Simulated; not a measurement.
# PbPd2Y, PBE: a self-consistent calculation at fixed positions

Program: an electronic-structure code (development build), plane waves with its own PAW datasets. The cell is strained, with displaced atoms. It was generated, and needn't be a real material.

## Input

Lengths are in Å, energies in eV and positions fractional. Keys for the starting density, mixing and convergence are left out.

```yaml
crystal:
  lattice:
    - [-0.015717, 3.442801, 3.464533]
    - [3.518704, -0.020857, 3.469674]
    - [3.505894, 3.435131, -0.008047]
  atoms:
    - { symbol: Pb, position: [0.017688, 0.993035, 0.958397] }
    - { symbol: Pd, position: [0.203744, 0.247634, 0.270285] }
    - { symbol: Pd, position: [0.735877, 0.750301, 0.770505] }
    - { symbol: "Y", position: [0.521846, 0.517826, 0.469939] }
kpoints:
  mp_grid: { grid: [5, 5, 5], shift: [0.0, 0.0, 0.0] }
magnetization:
  spin_polarized: false
scf:
  occupations: { method: fermi_dirac, width: 0.0186 }
  lower_state_search: "off"
hamiltonian:
  pseudopotentials: { kind: paw }
  xc: pbe
basis:
  ecutwfc: 420
```

## Result

- Free energy: -29703.2963 eV per cell, -7425.8241 eV per atom (its zero depends on the PAW datasets)
- Energy extrapolated to zero smearing: -29703.2951 eV per cell
- Valence electrons: 61
- k-points at the start of the run: 63
- Spin: not polarised

Electrons near each atom are the smooth valence density's integral over a sphere (radii in Å: Pb 1.40, Pd 1.40, Y 1.40). The spheres may overlap, only waves up to 11 Å⁻¹ are summed, and the values aren't ionic charges.

| Atom | Electrons |
|---|---|
| Pb 1 | 12.11 |
| Pd 2 | 17.28 |
| Pd 3 | 17.27 |
| Y 4 | 8.89 |

Long-wave Fourier components of the smooth valence density, as the integral over the cell of the density times exp(-iG·r), in electrons:

| h k l | d, Å | Re | Im |
|---|---|---|---|
| 0 1 0 | 4.033 | 2.97 | 1.20 |
| 1 0 0 | 4.025 | 5.49 | 0.45 |
| 0 0 1 | 4.013 | 2.51 | 1.15 |
| 1 1 1 | 4.001 | -0.55 | 2.05 |
| 0 1 1 | 3.520 | -11.5 | 6.29 |
| 1 1 0 | 3.471 | -10.8 | -7.15 |
| 1 0 1 | 3.449 | -11.1 | 0.01 |
| 1 -1 0 | 2.474 | 28.9 | 2.54 |
| 1 0 -1 | 2.473 | 27.7 | 2.66 |
| 1 2 1 | 2.470 | 29.0 | 2.12 |
| 1 1 2 | 2.454 | 28.4 | 1.90 |
| 0 1 -1 | 2.451 | 28.6 | 0.17 |
| 2 1 1 | 2.442 | 27.8 | 4.49 |
| 0 2 1 | 2.121 | 0.97 | 1.73 |

This state isn't known to be the ground state.
